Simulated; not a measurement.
# F4V2, r2SCAN +U: a self-consistent calculation at fixed positions

Program: an electronic-structure code (development build), plane waves with its own PAW datasets. The cell matches entry 1536149 of the Crystallography Open Database, at 0.979 times its volume per atom.

## Input

Lengths are in Å, energies in eV and positions fractional. Keys for the starting density, mixing and convergence are left out.

```yaml
crystal:
  lattice:
    - [4.76923216, 0.0, 0.0]
    - [0.0, 4.76923216, 0.0]
    - [0.0, 0.0, 3.2122561]
  atoms:
    - { symbol: F, position: [0.305, 0.305, 0.0] }
    - { symbol: F, position: [0.195, 0.805, 0.5] }
    - { symbol: F, position: [0.695, 0.695, 0.0] }
    - { symbol: F, position: [0.805, 0.195, 0.5] }
    - { symbol: V, position: [0.0, 0.0, 0.0], spin: 2.0 }
    - { symbol: V, position: [0.5, 0.5, 0.5], spin: 2.0 }
kpoints:
  mp_grid: { grid: [4, 4, 6], shift: [0.0, 0.0, 0.0] }
magnetization:
  spin_polarized: true
scf:
  occupations: { method: fermi_dirac }
hamiltonian:
  pseudopotentials: { kind: paw }
  xc: r2scan
  hubbard:
    projectors: all-electron-ortho-atomic
    sites: [{ species: V, l: d, u_eff: 1.8 }]
basis:
  ecutwfc: 500
```

## Result

- Free energy: -9078.9160 eV per cell, -1513.1527 eV per atom (its zero depends on the PAW datasets)
- Energy extrapolated to zero smearing: -9078.9160 eV per cell
- Valence electrons: 54
- k-points at the start of the run: 24
- Spin: collinear
- Total spin moment of the cell: about 6.0 μB

Electrons near each atom are the smooth valence density's integral over a sphere (radii in Å: F 0.96, V 1.40). The spheres may overlap, only waves up to 11 Å⁻¹ are summed, and the values aren't ionic charges. The spin moments are the program's own, from other spheres that don't overlap.

| Atom | Electrons | Spin moment, μB |
|---|---|---|
| F 1 | 6.80 | 0.03 |
| F 2 | 6.80 | 0.03 |
| F 3 | 6.80 | 0.03 |
| F 4 | 6.80 | 0.03 |
| V 5 | 12.29 | 2.27 |
| V 6 | 12.29 | 2.27 |

Long-wave Fourier components of the smooth valence density, as its integral over the cell times exp(-iG·r), in electrons:

| h k l | d, Å | Re | Im |
|---|---|---|---|
| 1 1 0 | 3.372 | 20.6 | 0.00 |
| 1 -1 0 | 3.372 | 20.6 | 0.00 |
| 0 1 1 | 2.664 | 8.47 | 0.00 |
| 0 1 -1 | 2.664 | 8.47 | 0.00 |
| 1 0 1 | 2.664 | 8.47 | 0.00 |
| 1 0 -1 | 2.664 | 8.47 | 0.00 |
| 0 2 0 | 2.385 | -0.48 | 0.00 |
| 2 0 0 | 2.385 | -0.48 | 0.00 |
| 1 1 1 | 2.326 | -16.4 | 0.00 |
| 1 1 -1 | 2.326 | -16.4 | 0.00 |
| 1 -1 1 | 2.326 | 16.4 | 0.00 |
| 1 -1 -1 | 2.326 | 16.4 | 0.00 |
| 1 2 0 | 2.133 | 10.3 | 0.00 |
| 1 -2 0 | 2.133 | -10.3 | 0.00 |

This state isn't known to be the ground state.
